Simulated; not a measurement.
# SbSe4Na3, PBEsol: a self-consistent calculation at fixed positions

Program: an electronic-structure code (development build), plane waves with its own PAW datasets. The cell is a slab in vacuum. It was generated, and needn't be a real material.

## Input

Lengths are in Å, energies in eV and positions fractional. Keys for the starting density, mixing and convergence are left out.

```yaml
crystal:
  lattice:
    - [6.264514, 0.0, 0.0]
    - [-2.006559, 6.251106, 0.0]
    - [0.0, 0.0, 21.03662767]
  atoms:
    - { symbol: Sb, position: [0.919924, 0.918124, 0.42643556] }
    - { symbol: Se, position: [0.098504, 0.107286, 0.51866314] }
    - { symbol: Se, position: [0.909729, 0.529041, 0.42693881] }
    - { symbol: Se, position: [0.514015, 0.917275, 0.42474701] }
    - { symbol: Se, position: [0.6048, 0.618191, 0.57652403] }
    - { symbol: Na, position: [0.168487, 0.683827, 0.54796492] }
    - { symbol: Na, position: [0.40857, 0.402603, 0.42347598] }
    - { symbol: Na, position: [0.672447, 0.184099, 0.54821026] }
kpoints:
  mp_grid: { grid: [3, 3, 1], shift: [0.5, 0.5, 0.0] }
magnetization:
  spin_polarized: false
scf:
  occupations: { method: fermi_dirac }
hamiltonian:
  pseudopotentials: { kind: paw }
  xc: pbesol
basis:
  ecutwfc: 420
efield:
  axis: 3
  dipole_correction: true
```

## Result

- Free energy: -32535.1149 eV per cell, -4066.8894 eV per atom (its zero depends on the PAW datasets)
- Energy extrapolated to zero smearing: -32534.9882 eV per cell
- Valence electrons: 106
- k-points at the start of the run: 5
- Spin: not polarised

Electrons near each atom are the smooth valence density's integral over a sphere (radii in Å: Sb 1.40, Se 1.40, Na 1.40). The spheres may overlap, only waves up to 11 Å⁻¹ are summed, and the values aren't ionic charges.

| Atom | Electrons |
|---|---|
| Sb 1 | 13.17 |
| Se 2 | 15.05 |
| Se 3 | 14.91 |
| Se 4 | 14.89 |
| Se 5 | 14.74 |
| Na 6 | 8.19 |
| Na 7 | 8.16 |
| Na 8 | 8.17 |

Long-wave Fourier components of the smooth valence density, as its integral over the cell times exp(-iG·r), in electrons:

| h k l | d, Å | Re | Im |
|---|---|---|---|
| 0 0 1 | 21.037 | -96.3 | -10.5 |
| 0 0 2 | 10.518 | 70.0 | 17.1 |
| 0 0 3 | 7.012 | -34.7 | -17.6 |
| 0 1 0 | 6.251 | 3.46 | 12.5 |
| 0 1 1 | 5.992 | -2.56 | -15.0 |
| 0 1 -1 | 5.992 | -5.80 | -5.05 |
| 1 0 0 | 5.965 | 2.61 | 11.4 |
| 1 0 1 | 5.739 | -2.10 | -13.8 |
| 1 0 -1 | 5.739 | -5.21 | -4.71 |
| 0 1 2 | 5.374 | 3.12 | 11.8 |
| 0 1 -2 | 5.374 | 9.17 | -4.59 |
| 0 0 4 | 5.259 | -0.73 | 11.6 |
| 1 0 2 | 5.189 | 3.52 | 11.0 |
| 1 0 -2 | 5.189 | 9.36 | -4.13 |

This state isn't known to be the ground state.
